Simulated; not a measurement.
# P2Ni2Y, PBE: a self-consistent calculation at fixed positions

Program: an electronic-structure code (development build), plane waves with its own PAW datasets. The cell is strained, with displaced atoms. It was generated, and needn't be a real material.

## Input

Lengths are in Å, energies in eV and positions fractional. Keys for the starting density, mixing and convergence are left out.

```yaml
crystal:
  lattice:
    - [0.030254, 3.859337, 0.025435]
    - [3.860137, 0.030254, -0.064419]
    - [2.023086, 1.914041, -4.784273]
  atoms:
    - { symbol: P, position: [0.374724, 0.387107, 0.26179] }
    - { symbol: P, position: [0.611502, 0.600471, 0.756417] }
    - { symbol: Ni, position: [0.765764, 0.253612, 0.488063] }
    - { symbol: Ni, position: [0.246209, 0.759061, 0.492445] }
    - { symbol: "Y", position: [0.018251, 0.992568, 0.99935] }
kpoints:
  mp_grid: { grid: [5, 5, 4], shift: [0.0, 0.0, 0.0] }
magnetization:
  spin_polarized: false
scf:
  occupations: { method: cold, width: 0.1665 }
  lower_state_search: "off"
hamiltonian:
  pseudopotentials: { kind: paw }
  xc: pbe
basis:
  ecutwfc: 420
```

## Result

- Free energy: -17044.4720 eV per cell, -3408.8944 eV per atom (its zero depends on the PAW datasets)
- Energy extrapolated to zero smearing: -17044.4708 eV per cell
- Valence electrons: 57
- k-points at the start of the run: 51
- Spin: not polarised

Electrons near each atom are the smooth valence density's integral over a sphere (radii in Å: P 1.39, Ni 1.38, Y 1.40). The spheres may overlap, only waves up to 11 Å⁻¹ are summed, and the values aren't ionic charges.

| Atom | Electrons |
|---|---|
| P 1 | 5.15 |
| P 2 | 4.92 |
| Ni 3 | 18.23 |
| Ni 4 | 18.23 |
| Y 5 | 8.99 |

Long-wave Fourier components of the smooth valence density, as its integral over the cell times exp(-iG·r), in electrons:

| h k l | d, Å | Re | Im |
|---|---|---|---|
| 0 0 1 | 4.763 | -24.1 | -1.93 |
| 0 1 1 | 3.618 | 2.48 | 0.36 |
| 1 0 0 | 3.593 | 4.52 | -0.96 |
| 1 0 1 | 3.560 | 1.64 | -0.70 |
| 0 1 0 | 3.535 | 2.99 | 0.13 |
| 1 1 1 | 2.750 | -18.6 | 0.20 |
| 1 -1 0 | 2.707 | -18.6 | -0.79 |
| 0 1 2 | 2.493 | 6.96 | 0.18 |
| 1 0 -1 | 2.468 | 3.59 | -0.15 |
| 1 0 2 | 2.436 | 6.24 | -0.47 |
| 0 1 -1 | 2.413 | 4.99 | 0.29 |
| 1 1 2 | 2.396 | 27.5 | 0.87 |
| 1 -1 -1 | 2.387 | 27.4 | -2.06 |
| 0 0 2 | 2.381 | 25.6 | 3.22 |

This state isn't known to be the ground state.
